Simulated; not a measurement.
# Si2Zr2P8, PBEsol: a self-consistent calculation at fixed positions

Program: an electronic-structure code (development build), plane waves with its own PAW datasets. The cell is a known structure type with other elements put in, at an estimated volume. It was generated, and needn't be a real material.

## Input

Lengths are in Å, energies in eV and positions fractional. Keys for the starting density, mixing and convergence are left out.

```yaml
crystal:
  lattice:
    - [-3.830849, 3.830849, 3.460831]
    - [3.830849, -3.830849, 3.460831]
    - [3.830849, 3.830849, -3.460831]
  atoms:
    - { symbol: Si, position: [0.375, 0.625, 0.75] }
    - { symbol: Si, position: [0.625, 0.375, 0.25] }
    - { symbol: Zr, position: [0.875, 0.125, 0.75] }
    - { symbol: Zr, position: [0.125, 0.875, 0.25] }
    - { symbol: P, position: [0.2627, 0.1963, 0.0664] }
    - { symbol: P, position: [0.1963, 0.6299, 0.9336] }
    - { symbol: P, position: [0.6299, 0.1963, 0.4336] }
    - { symbol: P, position: [0.1963, 0.2627, 0.5664] }
    - { symbol: P, position: [0.7373, 0.8037, 0.9336] }
    - { symbol: P, position: [0.8037, 0.7373, 0.4336] }
    - { symbol: P, position: [0.3701, 0.8037, 0.5664] }
    - { symbol: P, position: [0.8037, 0.3701, 0.0664] }
kpoints:
  mp_grid: { grid: [4, 4, 4], shift: [0.0, 0.0, 0.0] }
magnetization:
  spin_polarized: false
scf:
  occupations: { method: fermi_dirac }
  lower_state_search: "off"
hamiltonian:
  pseudopotentials: { kind: paw }
  xc: pbesol
basis:
  ecutwfc: 420
```

## Result

- Free energy: -15409.9105 eV per cell, -1284.1592 eV per atom (its zero depends on the PAW datasets)
- Energy extrapolated to zero smearing: -15409.7766 eV per cell
- Valence electrons: 72
- k-points at the start of the run: 13
- Spin: not polarised

Electrons near each atom are the smooth valence density's integral over a sphere (radii in Å: Si 1.40, Zr 1.40, P 1.39). The spheres may overlap, only waves up to 11 Å⁻¹ are summed, and the values aren't ionic charges.

| Atom | Electrons |
|---|---|
| Si 1 | 5.81 |
| Si 2 | 5.81 |
| Zr 3 | 10.58 |
| Zr 4 | 10.58 |
| P 5 | 4.93 |
| P 6 | 4.93 |
| P 7 | 4.93 |
| P 8 | 4.93 |
| P 9 | 4.93 |
| P 10 | 4.93 |
| P 11 | 4.93 |
| P 12 | 4.93 |

Long-wave Fourier components of the smooth valence density, as its integral over the cell times exp(-iG·r), in electrons:

| h k l | d, Å | Re | Im |
|---|---|---|---|
| 1 0 -1 | 5.136 | 8.48 | 0.00 |
| 0 1 0 | 5.136 | 8.48 | 0.00 |
| 0 1 -1 | 5.136 | -8.48 | 0.00 |
| 1 0 0 | 5.136 | 8.48 | 0.00 |
| 1 -1 -1 | 3.831 | 22.5 | 0.00 |
| 1 -1 1 | 3.831 | -22.5 | 0.00 |
| 0 1 1 | 3.071 | 2.36 | 0.00 |
| 0 1 -2 | 3.071 | -2.36 | 0.00 |
| 1 0 1 | 3.071 | -2.36 | 0.00 |
| 1 0 -2 | 3.071 | -2.36 | 0.00 |
| 1 -2 0 | 3.071 | -2.36 | 0.00 |
| 1 -2 1 | 3.071 | -2.36 | 0.00 |
| 2 -1 0 | 3.071 | -2.36 | 0.00 |
| 2 -1 -1 | 3.071 | 2.36 | 0.00 |

This state isn't known to be the ground state.
